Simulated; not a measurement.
# LaIr3B2, a composed functional: a self-consistent calculation at fixed positions

Program: an electronic-structure code (development build), plane waves with its own PAW datasets. The cell is strained, with displaced atoms. It was generated, and needn't be a real material.

## Input

Lengths are in Å, energies in eV and positions fractional. Keys for the starting density, mixing and convergence are left out.

```yaml
crystal:
  lattice:
    - [5.431431, 0.043376, -0.136278]
    - [-2.678151, 4.798589, 0.091031]
    - [-0.076609, 0.01486, 3.167689]
  atoms:
    - { symbol: La, position: [0.987294, 0.998842, 0.985805] }
    - { symbol: Ir, position: [0.485054, 0.996987, 0.565424] }
    - { symbol: Ir, position: [0.490509, 0.505544, 0.534595] }
    - { symbol: Ir, position: [0.010956, 0.507392, 0.516129] }
    - { symbol: B, position: [0.350654, 0.653908, 0.968932] }
    - { symbol: B, position: [0.670922, 0.372018, 0.011666] }
kpoints:
  mp_grid: { grid: [4, 4, 6], shift: [0.5, 0.5, 0.0] }
magnetization:
  spin_polarized: false
scf:
  occupations: { method: cold, width: 0.0144 }
  lower_state_search: "off"
hamiltonian:
  pseudopotentials: { kind: paw }
  xc: { exchange: rpw86, correlation: vwn5 }
basis:
  ecutwfc: 420
```

## Result

- Free energy: -43007.0156 eV per cell, -7167.8359 eV per atom (its zero depends on the PAW datasets)
- Energy extrapolated to zero smearing: -43007.0155 eV per cell
- Valence electrons: 68
- k-points at the start of the run: 48
- Spin: not polarised

Electrons near each atom are the smooth valence density's integral over a sphere (radii in Å: La 1.40, Ir 1.40, B 1.15). The spheres may overlap, only waves up to 11 Å⁻¹ are summed, and the values aren't ionic charges.

| Atom | Electrons |
|---|---|
| La 1 | 8.44 |
| Ir 2 | 16.25 |
| Ir 3 | 16.61 |
| Ir 4 | 16.34 |
| B 5 | 3.47 |
| B 6 | 3.12 |

Long-wave Fourier components of the smooth valence density, as its integral over the cell times exp(-iG·r), in electrons:

| h k l | d, Å | Re | Im |
|---|---|---|---|
| 0 1 0 | 4.820 | -9.27 | 1.66 |
| 1 0 0 | 4.761 | -8.81 | -2.30 |
| 1 -1 0 | 4.696 | -7.94 | 1.07 |
| 0 0 1 | 3.165 | -22.8 | 8.22 |
| 1 1 0 | 2.784 | -3.36 | 0.15 |
| 1 -2 0 | 2.745 | -3.56 | -1.05 |
| 2 -1 0 | 2.713 | -3.58 | 1.28 |
| 1 -1 -1 | 2.684 | 11.1 | 2.11 |
| 1 0 -1 | 2.683 | 9.12 | 6.66 |
| 0 1 1 | 2.658 | 10.5 | 0.22 |
| 0 1 -1 | 2.633 | 11.3 | -1.64 |
| 1 0 1 | 2.590 | 10.1 | -2.10 |
| 1 -1 1 | 2.568 | 9.85 | -2.38 |
| 0 2 0 | 2.410 | 25.2 | -0.88 |

This state isn't known to be the ground state.
